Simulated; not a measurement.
# Dy4P4Al2, PBE +U: a self-consistent calculation at fixed positions

Program: an electronic-structure code (development build), plane waves with its own PAW datasets. The cell is a known structure type with other elements put in, at an estimated volume. It was generated, and needn't be a real material.

## Input

Lengths are in Å, energies in eV and positions fractional. Keys for the starting density, mixing and convergence are left out.

```yaml
crystal:
  lattice:
    - [7.07000778, 0.0, 0.0]
    - [0.0, 7.07000778, 0.0]
    - [0.0, 0.0, 4.32218336]
  atoms:
    - { symbol: Dy, position: [0.17662, 0.67662, 0.5], spin: 5.0 }
    - { symbol: Dy, position: [0.32338, 0.17662, 0.5], spin: 5.0 }
    - { symbol: Dy, position: [0.82338, 0.32338, 0.5], spin: 5.0 }
    - { symbol: Dy, position: [0.67662, 0.82338, 0.5], spin: 5.0 }
    - { symbol: P, position: [0.6275, 0.1275, 0.0] }
    - { symbol: P, position: [0.8725, 0.6275, 0.0] }
    - { symbol: P, position: [0.3725, 0.8725, 0.0] }
    - { symbol: P, position: [0.1275, 0.3725, 0.0] }
    - { symbol: Al, position: [0.0, 0.0, 0.0] }
    - { symbol: Al, position: [0.5, 0.5, 0.0] }
kpoints:
  mp_grid: { grid: [3, 3, 4], shift: [0.0, 0.0, 0.5] }
magnetization:
  spin_polarized: true
scf:
  occupations: { method: fermi_dirac }
hamiltonian:
  pseudopotentials: { kind: paw }
  xc: pbe
  hubbard:
    projectors: all-electron-ortho-atomic
    sites: [{ species: Dy, l: f, u_eff: 6.61 }]
basis:
  ecutwfc: 420
```

## Result

- Free energy: -46525.1255 eV per cell, -4652.5125 eV per atom (its zero depends on the PAW datasets)
- Energy extrapolated to zero smearing: -46525.0492 eV per cell
- Valence electrons: 106
- k-points at the start of the run: 18 (the crystal's symmetry wasn't imposed)
- Spin: collinear
- Total spin moment of the cell: about 20.2 μB

Electrons near each atom are the smooth valence density's integral over a sphere (radii in Å: Dy 1.40, P 1.39, Al 1.40). The spheres may overlap, only waves up to 11 Å⁻¹ are summed, and the values aren't ionic charges. The spin moments are the program's own, from other spheres that don't overlap.

| Atom | Electrons | Spin moment, μB |
|---|---|---|
| Dy 1 | 17.70 | 5.04 |
| Dy 2 | 17.70 | 5.04 |
| Dy 3 | 17.70 | 5.04 |
| Dy 4 | 17.70 | 5.04 |
| P 5 | 4.51 | -0.03 |
| P 6 | 4.51 | -0.03 |
| P 7 | 4.51 | -0.03 |
| P 8 | 4.51 | -0.03 |
| Al 9 | 1.90 | -0.01 |
| Al 10 | 1.90 | -0.01 |

Long-wave Fourier components of the smooth valence density, as its integral over the cell times exp(-iG·r), in electrons:

| h k l | d, Å | Re | Im |
|---|---|---|---|
| 1 1 0 | 4.999 | -16.3 | 0.00 |
| 1 -1 0 | 4.999 | -16.3 | 0.00 |
| 0 0 1 | 4.322 | -46.4 | 0.00 |
| 0 2 0 | 3.535 | -32.1 | 0.00 |
| 2 0 0 | 3.535 | -32.1 | 0.00 |
| 1 1 1 | 3.270 | 7.66 | 0.01 |
| 1 1 -1 | 3.270 | 7.65 | -0.01 |
| 1 -1 1 | 3.270 | 7.65 | -0.01 |
| 1 -1 -1 | 3.270 | 7.66 | 0.01 |
| 1 2 0 | 3.162 | -31.2 | 0.00 |
| 1 -2 0 | 3.162 | 31.2 | 0.00 |
| 2 1 0 | 3.162 | 31.2 | 0.00 |
| 2 -1 0 | 3.162 | -31.2 | 0.00 |
| 0 2 1 | 2.736 | 28.2 | 0.00 |

This state isn't known to be the ground state. An open f shell has many self-consistent states, and a run often ends in a higher one.
